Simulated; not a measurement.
# F8Cs2As2, PBE: a self-consistent calculation at fixed positions

Program: an electronic-structure code (development build), plane waves with its own PAW datasets. The cell is strained, with displaced atoms. It was generated, and needn't be a real material.

## Input

Lengths are in Å, energies in eV and positions fractional. Keys for the starting density, mixing and convergence are left out.

```yaml
crystal:
  lattice:
    - [6.726555, -0.031893, 0.01927]
    - [-0.023557, 4.986469, 0.008346]
    - [-3.209681, 0.028822, 8.009524]
  atoms:
    - { symbol: F, position: [0.521291, 0.951322, 0.710293] }
    - { symbol: F, position: [0.465702, 0.449845, 0.315666] }
    - { symbol: Cs, position: [0.074856, 0.806967, 0.768672] }
    - { symbol: Cs, position: [0.91451, 0.300677, 0.200539] }
    - { symbol: F, position: [0.491769, 0.371565, 0.863481] }
    - { symbol: F, position: [0.499271, 0.860338, 0.13297] }
    - { symbol: As, position: [0.551321, 0.268227, 0.69138] }
    - { symbol: As, position: [0.445887, 0.838159, 0.322101] }
    - { symbol: F, position: [0.835196, 0.287513, 0.836517] }
    - { symbol: F, position: [0.16891, 0.808958, 0.17585] }
    - { symbol: F, position: [0.264004, 0.28146, 0.573193] }
    - { symbol: F, position: [0.776038, 0.74587, 0.39972] }
kpoints:
  mp_grid: { grid: [3, 4, 3], shift: [0.5, 0.0, 0.5] }
magnetization:
  spin_polarized: false
scf:
  occupations: { method: fermi_dirac }
  lower_state_search: "off"
hamiltonian:
  pseudopotentials: { kind: paw }
  xc: pbe
basis:
  ecutwfc: 420
```

## Result

- Free energy: -27526.1283 eV per cell, -2293.8440 eV per atom (its zero depends on the PAW datasets)
- Energy extrapolated to zero smearing: -27526.1283 eV per cell
- Valence electrons: 104
- k-points at the start of the run: 19
- Spin: not polarised

Electrons near each atom are the smooth valence density's integral over a sphere (radii in Å: F 0.96, Cs 1.40, As 1.40). The spheres may overlap, only waves up to 11 Å⁻¹ are summed, and the values aren't ionic charges.

| Atom | Electrons |
|---|---|
| F 1 | 6.88 |
| F 2 | 6.66 |
| Cs 3 | 6.68 |
| Cs 4 | 6.69 |
| F 5 | 6.76 |
| F 6 | 6.71 |
| As 7 | 16.17 |
| As 8 | 14.54 |
| F 9 | 6.74 |
| F 10 | 6.73 |
| F 11 | 6.75 |
| F 12 | 6.65 |

Long-wave Fourier components of the smooth valence density, as its integral over the cell times exp(-iG·r), in electrons:

| h k l | d, Å | Re | Im |
|---|---|---|---|
| 0 0 1 | 8.019 | -8.37 | -0.07 |
| 1 0 0 | 6.251 | -32.4 | -0.75 |
| 1 0 -1 | 6.153 | 17.4 | 3.59 |
| 0 1 0 | 4.986 | 4.16 | -1.87 |
| 0 1 1 | 4.241 | 30.6 | -2.92 |
| 1 0 1 | 4.230 | 1.96 | 0.39 |
| 0 1 -1 | 4.228 | -31.0 | 1.84 |
| 1 0 -2 | 4.140 | 25.5 | 1.12 |
| 0 0 2 | 4.009 | -35.6 | 2.70 |
| 1 -1 0 | 3.912 | -11.4 | -6.59 |
| 1 -1 -1 | 3.893 | -33.2 | -0.87 |
| 1 1 0 | 3.884 | 4.63 | -1.05 |
| 1 1 -1 | 3.855 | 39.9 | -8.74 |
| 2 0 -1 | 3.362 | -7.95 | -4.73 |

This state isn't known to be the ground state.
